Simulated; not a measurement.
# HgLa, a composed functional: a self-consistent calculation at fixed positions

Program: an electronic-structure code (development build), plane waves with its own PAW datasets. The cell is a known structure type with other elements put in, at an estimated volume. It was generated, and needn't be a real material.

## Input

Lengths are in Å, energies in eV and positions fractional. Keys for the starting density, mixing and convergence are left out.

```yaml
crystal:
  lattice:
    - [3.968072, 0.0, 0.0]
    - [0.0, 3.968072, 0.0]
    - [0.0, 0.0, 3.968072]
  atoms:
    - { symbol: Hg, position: [0.0, 0.0, 0.0] }
    - { symbol: La, position: [0.5, 0.5, 0.5] }
kpoints:
  mp_grid: { grid: [3, 3, 3], shift: [0, 0, 0] }
magnetization:
  spin_polarized: false
scf:
  occupations: { method: fermi_dirac, width: 0.0789 }
hamiltonian:
  pseudopotentials: { kind: paw }
  xc: { exchange: pbesol, correlation: pbesol, exx: { coeff: 0.328 } }
basis:
  ecutwfc: 420
```

## Result

The hybrid ran on the mesh above. Its free energy and density were then corrected to a 5×5×5 mesh, by adding the change that a PBEsol run showed between the two meshes.

- Free energy: -19920.7988 eV per cell, -9960.3994 eV per atom (its zero depends on the PAW datasets)
- Valence electrons: 31
- k-points at the start of the run: 4
- Spin: not polarised

Electrons near each atom are the smooth valence density's integral over a sphere (radii in Å: Hg 1.40, La 1.40). The spheres may overlap, only waves up to 11 Å⁻¹ are summed, and the values aren't ionic charges.

| Atom | Electrons |
|---|---|
| Hg 1 | 18.61 |
| La 2 | 8.10 |

Long-wave Fourier components of the smooth valence density, as its integral over the cell times exp(-iG·r), in electrons:

| h k l | d, Å | Re | Im |
|---|---|---|---|
| 0 0 1 | 3.968 | 9.35 | 0.00 |
| 0 1 0 | 3.968 | 9.35 | 0.00 |
| 1 0 0 | 3.968 | 9.35 | 0.00 |
| 0 1 1 | 2.806 | 15.2 | 0.00 |
| 0 1 -1 | 2.806 | 15.2 | 0.00 |
| 1 0 1 | 2.806 | 15.2 | 0.00 |
| 1 0 -1 | 2.806 | 15.2 | 0.00 |
| 1 1 0 | 2.806 | 15.2 | 0.00 |
| 1 -1 0 | 2.806 | 15.2 | 0.00 |
| 1 1 1 | 2.291 | 7.09 | 0.00 |
| 1 1 -1 | 2.291 | 7.09 | 0.00 |
| 1 -1 1 | 2.291 | 7.09 | 0.00 |
| 1 -1 -1 | 2.291 | 7.09 | 0.00 |
| 0 0 2 | 1.984 | 9.02 | 0.00 |

This state isn't known to be the ground state.
